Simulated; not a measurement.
# Li2La2Ti2O8, BLYP: a self-consistent calculation at fixed positions

Program: an electronic-structure code (development build), plane waves with its own PAW datasets. The cell is strained, with displaced atoms. It was generated, and needn't be a real material.

## Input

Lengths are in Å, energies in eV and positions fractional. Keys for the starting density, mixing and convergence are left out.

```yaml
crystal:
  lattice:
    - [3.853189, 0.00034, -0.001298]
    - [0.00034, 3.859172, -0.00294]
    - [-0.00416, -0.00942, 12.322444]
  atoms:
    - { symbol: Li, position: [0.013516, 0.993224, 0.999747] }
    - { symbol: Li, position: [0.496663, 0.486745, 0.001341] }
    - { symbol: La, position: [0.99505, 0.520117, 0.375039] }
    - { symbol: La, position: [0.479977, 0.9983, 0.621228] }
    - { symbol: Ti, position: [0.006137, 0.504936, 0.793682] }
    - { symbol: Ti, position: [0.520568, 0.010936, 0.200498] }
    - { symbol: O, position: [0.996091, 0.002316, 0.763906] }
    - { symbol: O, position: [0.499324, 0.484924, 0.762749] }
    - { symbol: O, position: [0.511791, 0.527596, 0.244029] }
    - { symbol: O, position: [0.990145, 0.007383, 0.240132] }
    - { symbol: O, position: [0.001389, 0.495926, 0.577366] }
    - { symbol: O, position: [0.514402, 0.038965, 0.416464] }
    - { symbol: O, position: [0.980886, 0.539112, 0.9319] }
    - { symbol: O, position: [0.48994, 0.981987, 0.060863] }
kpoints:
  mp_grid: { grid: [5, 5, 2], shift: [0.5, 0.5, 0.0] }
magnetization:
  spin_polarized: false
scf:
  occupations: { method: gaussian, width: 0.1681 }
  lower_state_search: "off"
hamiltonian:
  pseudopotentials: { kind: paw }
  xc: blyp
basis:
  ecutwfc: 420
```

## Result

- Free energy: -22538.8057 eV per cell, -1609.9147 eV per atom (its zero depends on the PAW datasets)
- Energy extrapolated to zero smearing: -22538.8057 eV per cell
- Valence electrons: 100
- k-points at the start of the run: 26
- Spin: not polarised

Electrons near each atom are the smooth valence density's integral over a sphere (radii in Å: Li 1.40, La 1.40, Ti 1.40, O 0.95). The spheres may overlap, only waves up to 11 Å⁻¹ are summed, and the values aren't ionic charges.

| Atom | Electrons |
|---|---|
| Li 1 | 3.19 |
| Li 2 | 3.08 |
| La 3 | 8.17 |
| La 4 | 8.13 |
| Ti 5 | 12.25 |
| Ti 6 | 12.13 |
| O 7 | 5.74 |
| O 8 | 5.75 |
| O 9 | 5.74 |
| O 10 | 5.75 |
| O 11 | 5.60 |
| O 12 | 5.60 |
| O 13 | 5.78 |
| O 14 | 5.77 |

Long-wave Fourier components of the smooth valence density, as the integral over the cell of the density times exp(-iG·r), in electrons:

| h k l | d, Å | Re | Im |
|---|---|---|---|
| 0 0 1 | 12.322 | -0.19 | -0.03 |
| 0 0 2 | 6.161 | -20.3 | 0.79 |
| 0 0 3 | 4.107 | -1.92 | -0.08 |
| 0 1 0 | 3.859 | 0.09 | 0.95 |
| 1 0 0 | 3.853 | 0.10 | 1.54 |
| 0 1 -1 | 3.684 | 0.78 | 19.1 |
| 0 1 1 | 3.681 | 0.77 | -14.8 |
| 1 0 -1 | 3.678 | -2.66 | -16.7 |
| 1 0 1 | 3.677 | 2.10 | 17.4 |
| 0 1 -2 | 3.273 | 0.93 | 17.1 |
| 0 1 2 | 3.268 | 0.05 | -16.0 |
| 1 0 -2 | 3.268 | 0.49 | -17.4 |
| 1 0 2 | 3.266 | -1.57 | 15.0 |
| 0 0 4 | 3.081 | 14.4 | -1.57 |

This state isn't known to be the ground state.
